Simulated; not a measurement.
# Pt3Zn2Cd2, r2SCAN: a self-consistent calculation at fixed positions

Program: an electronic-structure code (development build), plane waves with its own PAW datasets. The cell is a crystal's, with a point defect. It was generated, and needn't be a real material.

## Input

Lengths are in Å, energies in eV and positions fractional. Keys for the starting density, mixing and convergence are left out.

```yaml
crystal:
  lattice:
    - [5.896453, -0.002776, -0.012368]
    - [-0.001388, 2.976012, -0.011332]
    - [2.932787, -0.02968, 7.384077]
  atoms:
    - { symbol: Pt, position: [0.109966, 0.482565, 0.247247] }
    - { symbol: Pt, position: [0.36455, 0.533233, 0.761379] }
    - { symbol: Pt, position: [0.863799, 0.516202, 0.765144] }
    - { symbol: Zn, position: [0.004705, 0.998517, 0.004854] }
    - { symbol: Zn, position: [0.489208, 0.002817, 0.009593] }
    - { symbol: Cd, position: [0.233313, 0.970308, 0.506768] }
    - { symbol: Cd, position: [0.738122, 0.988591, 0.487599] }
kpoints:
  mp_grid: { grid: [4, 6, 3], shift: [0.0, 0.5, 0.0] }
magnetization:
  spin_polarized: false
scf:
  occupations: { method: fermi_dirac, width: 0.0262 }
  lower_state_search: "off"
hamiltonian:
  pseudopotentials: { kind: paw }
  xc: r2scan
basis:
  ecutwfc: 500
```

## Result

- Free energy: -60800.5153 eV per cell, -8685.7879 eV per atom (its zero depends on the PAW datasets)
- Energy extrapolated to zero smearing: -60800.5125 eV per cell
- Valence electrons: 118
- k-points at the start of the run: 36
- Spin: not polarised

Electrons near each atom are the smooth valence density's integral over a sphere (radii in Å: Pt 1.40, Zn 1.40, Cd 1.40). The spheres may overlap, only waves up to 11 Å⁻¹ are summed, and the values aren't ionic charges.

| Atom | Electrons |
|---|---|
| Pt 1 | 16.99 |
| Pt 2 | 16.97 |
| Pt 3 | 16.94 |
| Zn 4 | 11.22 |
| Zn 5 | 11.14 |
| Cd 6 | 18.86 |
| Cd 7 | 18.84 |

Long-wave Fourier components of the smooth valence density, as its integral over the cell times exp(-iG·r), in electrons:

| h k l | d, Å | Re | Im |
|---|---|---|---|
| 0 0 1 | 7.390 | -11.6 | 14.7 |
| 1 0 0 | 5.485 | 12.4 | -10.7 |
| 1 0 1 | 5.469 | -7.83 | -12.4 |
| 1 0 -1 | 3.788 | 6.48 | 8.85 |
| 1 0 2 | 3.773 | -13.9 | 7.62 |
| 0 0 2 | 3.695 | 10.5 | 3.20 |
| 0 1 0 | 2.976 | 11.2 | 5.55 |
| 2 0 1 | 2.948 | 10.8 | 1.77 |
| 0 1 -1 | 2.768 | -6.61 | 7.76 |
| 0 1 1 | 2.753 | -15.0 | -13.9 |
| 2 0 0 | 2.742 | -9.72 | 6.09 |
| 2 0 2 | 2.734 | -11.4 | -16.4 |
| 1 0 -2 | 2.647 | -3.20 | 4.96 |
| 1 0 3 | 2.638 | 9.07 | 7.70 |

This state isn't known to be the ground state.
